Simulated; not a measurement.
# Ca10Si6, PBE: a self-consistent calculation at fixed positions

Program: an electronic-structure code (development build), plane waves with its own PAW datasets. The cell is strained, with displaced atoms. It was generated, and needn't be a real material.

## Input

Lengths are in Å, energies in eV and positions fractional. Keys for the starting density, mixing and convergence are left out.

```yaml
crystal:
  lattice:
    - [-0.018044, 7.484579, 0.007813]
    - [7.5668, -0.018044, -0.001766]
    - [3.776091, 3.725692, -7.240363]
  atoms:
    - { symbol: Ca, position: [0.785393, 0.291421, 0.735435] }
    - { symbol: Ca, position: [0.311, 0.486239, 0.724388] }
    - { symbol: Ca, position: [0.434519, 0.931957, 0.762406] }
    - { symbol: Ca, position: [0.968447, 0.825312, 0.714196] }
    - { symbol: Ca, position: [0.618534, 0.528223, 0.289381] }
    - { symbol: Ca, position: [0.232059, 0.694597, 0.250334] }
    - { symbol: Ca, position: [0.055637, 0.190676, 0.28174] }
    - { symbol: Ca, position: [0.537326, 0.038129, 0.293986] }
    - { symbol: Si, position: [0.893072, 0.353427, 0.014213] }
    - { symbol: Si, position: [0.378067, 0.136615, 0.011691] }
    - { symbol: Si, position: [0.110512, 0.617527, 0.985804] }
    - { symbol: Si, position: [0.62448, 0.889025, 0.009963] }
    - { symbol: Si, position: [0.243197, 0.221737, 0.528547] }
    - { symbol: Si, position: [0.772998, 0.736098, 0.519785] }
    - { symbol: Ca, position: [0.989153, 0.983549, 0.020821] }
    - { symbol: Ca, position: [0.500259, 0.531232, 0.982279] }
kpoints:
  mp_grid: { grid: [3, 3, 3], shift: [0.0, 0.0, 0.0] }
magnetization:
  spin_polarized: false
scf:
  occupations: { method: fermi_dirac }
  lower_state_search: "off"
hamiltonian:
  pseudopotentials: { kind: paw }
  xc: pbe
basis:
  ecutwfc: 420
```

## Result

- Free energy: -21989.2275 eV per cell, -1374.3267 eV per atom (its zero depends on the PAW datasets)
- Energy extrapolated to zero smearing: -21989.1566 eV per cell
- Valence electrons: 124
- k-points at the start of the run: 14
- Spin: not polarised

Electrons near each atom are the smooth valence density's integral over a sphere (radii in Å: Ca 1.40, Si 1.40). The spheres may overlap, only waves up to 11 Å⁻¹ are summed, and the values aren't ionic charges.

| Atom | Electrons |
|---|---|
| Ca 1 | 8.49 |
| Ca 2 | 8.51 |
| Ca 3 | 8.55 |
| Ca 4 | 8.51 |
| Ca 5 | 8.50 |
| Ca 6 | 8.53 |
| Ca 7 | 8.50 |
| Ca 8 | 8.47 |
| Si 9 | 3.33 |
| Si 10 | 3.33 |
| Si 11 | 3.43 |
| Si 12 | 3.44 |
| Si 13 | 3.11 |
| Si 14 | 3.03 |
| Ca 15 | 8.55 |
| Ca 16 | 8.58 |

Long-wave Fourier components of the smooth valence density, as its integral over the cell times exp(-iG·r), in electrons:

| h k l | d, Å | Re | Im |
|---|---|---|---|
| 0 0 1 | 7.243 | 14.5 | 0.80 |
| 0 1 1 | 6.708 | -2.10 | 1.52 |
| 0 1 0 | 6.706 | 1.76 | 3.55 |
| 1 0 0 | 6.655 | -5.42 | -4.47 |
| 1 0 1 | 6.644 | -2.15 | 1.75 |
| 1 -1 0 | 5.334 | 4.82 | 4.96 |
| 1 1 1 | 5.309 | 1.82 | 0.08 |
| 1 -1 -1 | 4.299 | 0.54 | 5.46 |
| 1 -1 1 | 4.291 | 5.49 | -0.21 |
| 1 1 0 | 4.284 | 14.8 | -1.49 |
| 1 1 2 | 4.279 | 3.04 | -1.58 |
| 0 1 2 | 4.072 | 2.61 | -0.34 |
| 0 1 -1 | 4.070 | 2.63 | 3.64 |
| 1 0 -1 | 4.061 | 1.48 | -2.91 |

This state isn't known to be the ground state.
